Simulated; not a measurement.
# S3BNd, PBE0: a self-consistent calculation at fixed positions

Program: an electronic-structure code (development build), plane waves with its own PAW datasets. The cell is a known structure type with other elements put in, at an estimated volume. It was generated, and needn't be a real material.

## Input

Lengths are in Å, energies in eV and positions fractional. Keys for the starting density, mixing and convergence are left out.

```yaml
crystal:
  lattice:
    - [4.23133, 0.0, 0.0]
    - [0.0, 4.23133, 0.0]
    - [0.0, 0.0, 5.354133]
  atoms:
    - { symbol: S, position: [0.5, 0.5, 0.1059] }
    - { symbol: B, position: [0.5, 0.5, 0.662] }
    - { symbol: S, position: [0.0, 0.5, 0.5] }
    - { symbol: S, position: [0.5, 0.0, 0.5] }
    - { symbol: Nd, position: [0.0, 0.0, 0.0] }
kpoints:
  mp_grid: { grid: [3, 3, 2], shift: [0, 0, 0] }
magnetization:
  spin_polarized: false
scf:
  occupations: { method: fermi_dirac }
hamiltonian:
  pseudopotentials: { kind: paw }
  xc: pbe0
basis:
  ecutwfc: 420
```

## Result

The hybrid ran on the mesh above. Its free energy and density were then corrected to a 4×4×4 mesh, by adding the change that a PBE run showed between the two meshes.

- Free energy: -10194.5059 eV per cell, -2038.9012 eV per atom (its zero depends on the PAW datasets)
- Valence electrons: 35
- Spin: not polarised

Electrons near each atom are the smooth valence density's integral over a sphere (radii in Å: S 1.32, B 1.15, Nd 1.40). The spheres may overlap, only waves up to 11 Å⁻¹ are summed, and the values aren't ionic charges.

| Atom | Electrons |
|---|---|
| S 1 | 5.29 |
| B 2 | 2.28 |
| S 3 | 5.21 |
| S 4 | 5.21 |
| Nd 5 | 11.37 |

Long-wave Fourier components of the smooth valence density, as its integral over the cell times exp(-iG·r), in electrons:

| h k l | d, Å | Re | Im |
|---|---|---|---|
| 0 0 1 | 5.354 | 3.71 | -0.99 |
| 0 1 0 | 4.231 | 3.26 | 0.00 |
| 1 0 0 | 4.231 | 3.26 | 0.00 |
| 0 1 1 | 3.320 | 5.55 | 0.65 |
| 0 1 -1 | 3.320 | 5.54 | -0.65 |
| 1 0 1 | 3.320 | 5.53 | 0.65 |
| 1 0 -1 | 3.320 | 5.54 | -0.65 |
| 1 1 0 | 2.992 | 5.10 | 0.00 |
| 1 -1 0 | 2.992 | 5.11 | 0.00 |
| 0 0 2 | 2.677 | 9.93 | -3.03 |
| 1 1 1 | 2.612 | 10.5 | -0.44 |
| 1 1 -1 | 2.612 | 10.5 | 0.43 |
| 1 -1 1 | 2.612 | 10.5 | -0.43 |
| 1 -1 -1 | 2.612 | 10.5 | 0.44 |

A later search on this cell and these settings reached a lower state, so the state above isn't the ground state.
